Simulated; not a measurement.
# Mn4Tm4Ge3, r2SCAN: a self-consistent calculation at fixed positions

Program: an electronic-structure code (development build), plane waves with its own PAW datasets. The cell is a crystal's, with a point defect. It was generated, and needn't be a real material.

## Input

Lengths are in Å, energies in eV and positions fractional. Keys for the starting density, mixing and convergence are left out.

```yaml
crystal:
  lattice:
    - [8.151776, 0.131039, 0.024185]
    - [0.06552, 4.126246, 0.034812]
    - [0.020667, 0.059496, 7.326602]
  atoms:
    - { symbol: Mn, position: [0.999726, 0.896832, 0.991721] }
    - { symbol: Mn, position: [0.513883, 0.043416, 0.992985] }
    - { symbol: Mn, position: [0.258209, 0.522972, 0.032268] }
    - { symbol: Mn, position: [0.736765, 0.421792, 0.975196] }
    - { symbol: Tm, position: [0.209036, 0.00711, 0.679419] }
    - { symbol: Tm, position: [0.710181, 0.082038, 0.662529] }
    - { symbol: Tm, position: [0.005516, 0.423949, 0.338339] }
    - { symbol: Tm, position: [0.518475, 0.480974, 0.343129] }
    - { symbol: Ge, position: [0.759584, 0.01323, 0.176941] }
    - { symbol: Ge, position: [0.014208, 0.458107, 0.769939] }
    - { symbol: Ge, position: [0.513079, 0.430498, 0.815454] }
kpoints:
  mp_grid: { grid: [3, 5, 3], shift: [0.0, 0.0, 0.0] }
magnetization:
  spin_polarized: false
scf:
  occupations: { method: fermi_dirac }
  lower_state_search: standard
hamiltonian:
  pseudopotentials: { kind: paw }
  xc: r2scan
basis:
  ecutwfc: 500
```

## Result

- Free energy: -80206.0013 eV per cell, -7291.4547 eV per atom (its zero depends on the PAW datasets)
- Energy extrapolated to zero smearing: -80205.2122 eV per cell
- Valence electrons: 194
- k-points at the start of the run: 23
- Spin: not polarised

Electrons near each atom are the smooth valence density's integral over a sphere (radii in Å: Mn 1.40, Tm 1.40, Ge 1.40). The spheres may overlap, only waves up to 11 Å⁻¹ are summed, and the values aren't ionic charges.

| Atom | Electrons |
|---|---|
| Mn 1 | 14.39 |
| Mn 2 | 14.82 |
| Mn 3 | 14.16 |
| Mn 4 | 14.90 |
| Tm 5 | 20.95 |
| Tm 6 | 21.05 |
| Tm 7 | 20.79 |
| Tm 8 | 20.80 |
| Ge 9 | 13.34 |
| Ge 10 | 13.19 |
| Ge 11 | 13.80 |

Long-wave Fourier components of the smooth valence density, as its integral over the cell times exp(-iG·r), in electrons:

| h k l | d, Å | Re | Im |
|---|---|---|---|
| 1 0 0 | 8.149 | -0.79 | 16.1 |
| 0 0 1 | 7.326 | 25.3 | 15.5 |
| 1 0 1 | 5.463 | 4.73 | 4.50 |
| 1 0 -1 | 5.433 | -12.6 | 3.93 |
| 0 1 0 | 4.124 | -11.4 | -29.2 |
| 2 0 0 | 4.074 | 15.1 | -28.7 |
| 1 1 0 | 3.728 | 18.2 | 17.9 |
| 0 0 2 | 3.663 | -13.4 | 5.76 |
| 1 -1 0 | 3.633 | -14.1 | 1.11 |
| 0 1 1 | 3.619 | 7.75 | 36.6 |
| 0 1 -1 | 3.569 | -5.64 | -21.1 |
| 2 0 1 | 3.569 | 13.0 | -16.1 |
| 2 0 -1 | 3.553 | -18.6 | 31.4 |
| 1 0 2 | 3.348 | -6.00 | -7.56 |

This state isn't known to be the ground state.
